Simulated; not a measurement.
# SnLuPd2, a composed functional: a self-consistent calculation at fixed positions

Program: an electronic-structure code (development build), plane waves with its own PAW datasets. The cell is a known structure type with other elements put in, at an estimated volume. It was generated, and needn't be a real material.

## Input

Lengths are in Å, energies in eV and positions fractional. Keys for the starting density, mixing and convergence are left out.

```yaml
crystal:
  lattice:
    - [0.0, 3.285768, 3.285768]
    - [3.285768, 0.0, 3.285768]
    - [3.285768, 3.285768, 0.0]
  atoms:
    - { symbol: Sn, position: [0.5, 0.5, 0.5] }
    - { symbol: Lu, position: [0.0, 0.0, 0.0] }
    - { symbol: Pd, position: [0.25, 0.25, 0.25] }
    - { symbol: Pd, position: [0.75, 0.75, 0.75] }
kpoints:
  mp_grid: { grid: [5, 5, 5], shift: [0.0, 0.0, 0.0] }
magnetization:
  spin_polarized: false
scf:
  occupations: { method: fermi_dirac }
  lower_state_search: "off"
hamiltonian:
  pseudopotentials: { kind: paw }
  xc: { exchange: { rpw86: 0.68, pbe: 0.32 }, correlation: pbe }
basis:
  ecutwfc: 420
```

## Result

- Free energy: -34847.7124 eV per cell, -8711.9281 eV per atom (its zero depends on the PAW datasets)
- Energy extrapolated to zero smearing: -34847.6803 eV per cell
- Valence electrons: 75
- k-points at the start of the run: 10
- Spin: not polarised

Electrons near each atom are the smooth valence density's integral over a sphere (radii in Å: Sn 1.40, Lu 1.40, Pd 1.40). The spheres may overlap, only waves up to 11 Å⁻¹ are summed, and the values aren't ionic charges.

| Atom | Electrons |
|---|---|
| Sn 1 | 12.41 |
| Lu 2 | 23.08 |
| Pd 3 | 17.43 |
| Pd 4 | 17.43 |

Long-wave Fourier components of the smooth valence density, as its integral over the cell times exp(-iG·r), in electrons:

| h k l | d, Å | Re | Im |
|---|---|---|---|
| 0 1 0 | 3.794 | 9.63 | 0.00 |
| 1 0 0 | 3.794 | 9.63 | 0.00 |
| 0 0 1 | 3.794 | 9.63 | 0.00 |
| 1 1 1 | 3.794 | 9.63 | 0.00 |
| 1 1 0 | 3.286 | 1.87 | 0.00 |
| 0 1 1 | 3.286 | 1.87 | 0.00 |
| 1 0 1 | 3.286 | 1.87 | 0.00 |
| 1 -1 0 | 2.323 | 38.8 | 0.00 |
| 0 1 -1 | 2.323 | 38.8 | 0.00 |
| 1 0 -1 | 2.323 | 38.8 | 0.00 |
| 1 2 1 | 2.323 | 38.8 | 0.00 |
| 2 1 1 | 2.323 | 38.8 | 0.00 |
| 1 1 2 | 2.323 | 38.8 | 0.00 |
| 0 2 1 | 1.981 | 7.27 | 0.00 |

This state isn't known to be the ground state.
